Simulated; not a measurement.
# Mn2Co2O4, PBE +U: a self-consistent calculation at fixed positions

Program: an electronic-structure code (development build), plane waves with its own PAW datasets. The cell is a known structure type with other elements put in, at an estimated volume. It was generated, and needn't be a real material.

## Input

Lengths are in Å, energies in eV and positions fractional. Keys for the starting density, mixing and convergence are left out.

```yaml
crystal:
  lattice:
    - [1.41733787, 0.81829947, 5.93837383]
    - [-1.41733787, 2.45489942, 0.0]
    - [1.41733787, 4.09149936, -5.93837383]
  atoms:
    - { symbol: Mn, position: [0.0, 0.0, 0.0], spin: 4.5 }
    - { symbol: Mn, position: [0.5, 0.0, 0.5], spin: 4.5 }
    - { symbol: Co, position: [0.0, 0.5, 0.5], spin: 3.0 }
    - { symbol: Co, position: [0.5, 0.5, 0.0], spin: 3.0 }
    - { symbol: O, position: [0.2243, 0.11215, 0.88785], spin: 0.0 }
    - { symbol: O, position: [0.7243, 0.11215, 0.38785], spin: 0.0 }
    - { symbol: O, position: [0.2757, 0.88785, 0.61215], spin: 0.0 }
    - { symbol: O, position: [0.7757, 0.88785, 0.11215], spin: 0.0 }
kpoints:
  mp_grid: { grid: [4, 7, 4], shift: [0.5, 0.5, 0.0] }
magnetization:
  spin_polarized: true
scf:
  occupations: { method: fermi_dirac }
hamiltonian:
  pseudopotentials: { kind: paw }
  xc: pbe
  hubbard:
    projectors: all-electron-ortho-atomic
    sites:
      - { species: Co, l: d, u_eff: 3.65 }
      - { species: Mn, l: d, u_eff: 3.76 }
basis:
  ecutwfc: 420
```

## Result

- Free energy: -20310.3116 eV per cell, -2538.7890 eV per atom (its zero depends on the PAW datasets)
- Energy extrapolated to zero smearing: -20310.2854 eV per cell
- Valence electrons: 88
- k-points at the start of the run: 56
- Spin: collinear
- Total spin moment of the cell: about 8.4 μB

Electrons near each atom are the smooth valence density's integral over a sphere (radii in Å: Mn 1.40, Co 1.39, O 0.95). The spheres may overlap, only waves up to 11 Å⁻¹ are summed, and the values aren't ionic charges. The spin moments are the program's own, from other spheres that don't overlap.

| Atom | Electrons | Spin moment, μB |
|---|---|---|
| Mn 1 | 14.39 | 3.56 |
| Mn 2 | 14.39 | 3.56 |
| Co 3 | 17.98 | 0.13 |
| Co 4 | 17.98 | 0.13 |
| O 5 | 5.76 | -0.04 |
| O 6 | 5.76 | -0.04 |
| O 7 | 5.76 | -0.04 |
| O 8 | 5.76 | -0.04 |

Long-wave Fourier components of the smooth valence density, as its integral over the cell times exp(-iG·r), in electrons:

| h k l | d, Å | Re | Im |
|---|---|---|---|
| 1 0 -1 | 5.938 | -15.7 | 0.00 |
| 2 0 -2 | 2.969 | 37.2 | 0.00 |
| 1 0 1 | 2.432 | 7.17 | 0.00 |
| 0 1 2 | 2.432 | 7.18 | 0.00 |
| 0 1 0 | 2.432 | 7.18 | 0.00 |
| 0 0 2 | 2.367 | 41.6 | 0.00 |
| 1 -1 -1 | 2.367 | 41.6 | 0.00 |
| 1 1 1 | 2.367 | 41.6 | 0.00 |
| 2 0 0 | 2.150 | 23.9 | 0.00 |
| 1 -1 -3 | 2.150 | 23.9 | 0.00 |
| 1 1 -1 | 2.150 | 23.9 | 0.00 |
| 1 0 -3 | 2.022 | -15.4 | 0.00 |
| 2 -1 -2 | 2.022 | -15.4 | 0.00 |
| 2 1 0 | 2.022 | -15.4 | 0.00 |

This state isn't known to be the ground state.
